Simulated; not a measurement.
# As2Eu2Pd2, PBE: a self-consistent calculation at fixed positions

Program: an electronic-structure code (development build), plane waves with its own PAW datasets. The cell is a known structure type with other elements put in, then strained and with its atoms displaced. It was generated, and needn't be a real material.

## Input

Lengths are in Å, energies in eV and positions fractional. Keys for the starting density, mixing and convergence are left out.

```yaml
crystal:
  lattice:
    - [4.236516, -0.046519, -0.06316]
    - [-2.158544, 3.761382, 0.02571]
    - [-0.12093, -0.012977, 8.314194]
  atoms:
    - { symbol: As, position: [0.28033, 0.604504, 0.269683] }
    - { symbol: As, position: [0.718762, 0.3844, 0.770991] }
    - { symbol: Eu, position: [0.037424, 0.989272, 0.992624] }
    - { symbol: Eu, position: [0.999097, 0.022784, 0.502862] }
    - { symbol: Pd, position: [0.351375, 0.691435, 0.749158] }
    - { symbol: Pd, position: [0.698363, 0.369459, 0.213594] }
kpoints:
  mp_grid: { grid: [5, 5, 2], shift: [0.5, 0.5, 0.5] }
magnetization:
  spin_polarized: false
scf:
  occupations: { method: fermi_dirac }
  lower_state_search: "off"
hamiltonian:
  pseudopotentials: { kind: paw }
  xc: pbe
basis:
  ecutwfc: 420
```

## Result

- Free energy: -41183.3238 eV per cell, -6863.8873 eV per atom (its zero depends on the PAW datasets)
- Energy extrapolated to zero smearing: -41182.4625 eV per cell
- Valence electrons: 100
- k-points at the start of the run: 25
- Spin: not polarised

Electrons near each atom are the smooth valence density's integral over a sphere (radii in Å: As 1.40, Eu 1.40, Pd 1.40). The spheres may overlap, only waves up to 11 Å⁻¹ are summed, and the values aren't ionic charges.

| Atom | Electrons |
|---|---|
| As 1 | 14.45 |
| As 2 | 14.35 |
| Eu 3 | 14.75 |
| Eu 4 | 14.69 |
| Pd 5 | 17.52 |
| Pd 6 | 17.57 |

Long-wave Fourier components of the smooth valence density, as its integral over the cell times exp(-iG·r), in electrons:

| h k l | d, Å | Re | Im |
|---|---|---|---|
| 0 0 1 | 8.311 | 3.87 | 1.42 |
| 0 0 2 | 4.156 | -25.9 | 0.35 |
| 0 1 0 | 3.737 | -9.07 | 1.28 |
| 1 -1 0 | 3.719 | -2.45 | -1.83 |
| 1 0 0 | 3.650 | 5.64 | -0.65 |
| 1 -1 -1 | 3.426 | 0.79 | -9.03 |
| 0 1 -1 | 3.413 | 5.39 | -6.80 |
| 0 1 1 | 3.404 | -9.13 | 3.35 |
| 1 0 -1 | 3.376 | -2.15 | 6.03 |
| 1 -1 1 | 3.365 | -4.39 | -10.6 |
| 1 0 1 | 3.309 | -0.25 | 0.01 |
| 1 -1 -2 | 2.805 | 40.8 | -2.79 |
| 0 1 -2 | 2.784 | 45.8 | -3.35 |
| 1 0 -2 | 2.780 | 26.2 | -3.63 |

This state isn't known to be the ground state.
